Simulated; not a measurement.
# ScRh2Fe2, HSE06: a self-consistent calculation at fixed positions

Program: an electronic-structure code (development build), plane waves with its own PAW datasets. The cell is a known structure type with other elements put in, at an estimated volume. It was generated, and needn't be a real material.

## Input

Lengths are in Å, energies in eV and positions fractional. Keys for the starting density, mixing and convergence are left out.

```yaml
crystal:
  lattice:
    - [0.0, 3.77221315, 0.0]
    - [3.77221315, 0.0, 0.0]
    - [1.88610608, 1.88610608, -4.62093776]
  atoms:
    - { symbol: Sc, position: [0.0, 0.0, 0.0] }
    - { symbol: Rh, position: [0.75, 0.25, 0.5], spin: 1.0 }
    - { symbol: Rh, position: [0.25, 0.75, 0.5], spin: 1.0 }
    - { symbol: Fe, position: [0.375, 0.375, 0.25], spin: 4.0 }
    - { symbol: Fe, position: [0.625, 0.625, 0.75], spin: 4.0 }
kpoints:
  mp_grid: { grid: [5, 5, 4], shift: [0, 0, 0] }
magnetization:
  spin_polarized: true
scf:
  occupations: { method: fermi_dirac }
hamiltonian:
  pseudopotentials: { kind: paw }
  xc: hse06
basis:
  ecutwfc: 420
```

## Result

- Free energy: -23901.9757 eV per cell, -4780.3951 eV per atom (its zero depends on the PAW datasets)
- Energy extrapolated to zero smearing: -23901.9431 eV per cell
- Valence electrons: 77
- k-points at the start of the run: 33
- Spin: collinear
- Total spin moment of the cell: about 6.8 μB

Electrons near each atom are the smooth valence density's integral over a sphere (radii in Å: Sc 1.40, Rh 1.40, Fe 1.40). The spheres may overlap, only waves up to 11 Å⁻¹ are summed, and the values aren't ionic charges. The spin moments are the program's own, from other spheres that don't overlap.

| Atom | Electrons | Spin moment, μB |
|---|---|---|
| Sc 1 | 9.54 | -0.31 |
| Rh 2 | 17.22 | 0.66 |
| Rh 3 | 17.22 | 0.66 |
| Fe 4 | 16.83 | 3.02 |
| Fe 5 | 16.83 | 3.02 |

Long-wave Fourier components of the smooth valence density, as its integral over the cell times exp(-iG·r), in electrons:

| h k l | d, Å | Re | Im |
|---|---|---|---|
| 0 0 1 | 4.621 | -19.3 | 0.00 |
| 0 1 0 | 3.493 | -10.4 | 0.00 |
| 0 1 1 | 3.493 | -10.4 | 0.00 |
| 1 0 0 | 3.493 | -10.4 | 0.00 |
| 1 0 1 | 3.493 | -10.4 | 0.00 |
| 1 -1 0 | 2.667 | 7.55 | 0.00 |
| 1 1 1 | 2.667 | 7.56 | 0.00 |
| 0 1 2 | 2.386 | 18.8 | 0.00 |
| 0 1 -1 | 2.386 | 18.8 | 0.00 |
| 1 0 2 | 2.386 | 18.8 | 0.00 |
| 1 0 -1 | 2.386 | 18.8 | 0.00 |
| 0 0 2 | 2.311 | 2.24 | 0.00 |
| 1 1 0 | 2.310 | 21.2 | 0.00 |
| 1 -1 1 | 2.310 | 21.2 | 0.00 |

This state isn't known to be the ground state.
